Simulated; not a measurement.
# Tl2Tm2, PBE: a self-consistent calculation at fixed positions

Program: an electronic-structure code (development build), plane waves with its own PAW datasets. The cell matches entry 2310451 of the Crystallography Open Database, at 1.041 times its volume per atom.

## Input

Lengths are in Å, energies in eV and positions fractional. Keys for the starting density, mixing and convergence are left out.

```yaml
crystal:
  lattice:
    - [7.4383128, 0.0, 0.0]
    - [0.0, 3.7191564, 0.0]
    - [0.0, 0.0, 3.7191564]
  atoms:
    - { symbol: Tl, position: [0.0, 0.0, 0.0] }
    - { symbol: Tl, position: [0.5, 0.0, 0.0] }
    - { symbol: Tm, position: [0.25, 0.5, 0.5] }
    - { symbol: Tm, position: [0.75, 0.5, 0.5] }
kpoints:
  mp_grid: { grid: [3, 5, 5], shift: [0.5, 0.5, 0.5] }
magnetization:
  spin_polarized: true
scf:
  occupations: { method: fermi_dirac }
hamiltonian:
  pseudopotentials: { kind: paw }
  xc: pbe
basis:
  ecutwfc: 420
```

## Result

- Free energy: -48713.2617 eV per cell, -12178.3154 eV per atom (its zero depends on the PAW datasets)
- Energy extrapolated to zero smearing: -48713.0422 eV per cell
- Valence electrons: 72
- k-points at the start of the run: 38 (the crystal's symmetry wasn't imposed)
- Spin: collinear
- Total spin moment of the cell: about 2.5 μB

Electrons near each atom are the smooth valence density's integral over a sphere (radii in Å: Tl 1.40, Tm 1.40). The spheres may overlap, only waves up to 11 Å⁻¹ are summed, and the values aren't ionic charges. The spin moments are the program's own, from other spheres that don't overlap.

| Atom | Electrons | Spin moment, μB |
|---|---|---|
| Tl 1 | 11.48 | 0.00 |
| Tl 2 | 11.48 | 0.00 |
| Tm 3 | 20.90 | 1.26 |
| Tm 4 | 20.90 | 1.26 |

Long-wave Fourier components of the smooth valence density, as its integral over the cell times exp(-iG·r), in electrons:

| h k l | d, Å | Re | Im |
|---|---|---|---|
| 0 0 1 | 3.719 | -18.1 | 0.00 |
| 0 1 0 | 3.719 | -18.1 | 0.00 |
| 2 0 0 | 3.719 | -18.1 | 0.00 |
| 0 1 1 | 2.630 | 40.8 | 0.00 |
| 0 1 -1 | 2.630 | 40.8 | 0.00 |
| 2 0 1 | 2.630 | 40.8 | 0.00 |
| 2 0 -1 | 2.630 | 40.8 | 0.00 |
| 2 1 0 | 2.630 | 40.8 | 0.00 |
| 2 -1 0 | 2.630 | 40.8 | 0.00 |
| 2 1 1 | 2.147 | -16.6 | 0.00 |
| 2 1 -1 | 2.147 | -16.6 | 0.00 |
| 2 -1 1 | 2.147 | -16.6 | 0.00 |
| 2 -1 -1 | 2.147 | -16.6 | 0.00 |
| 0 0 2 | 1.860 | 28.1 | 0.00 |

This state isn't known to be the ground state. An open f shell has many self-consistent states, and a run often ends in a higher one.
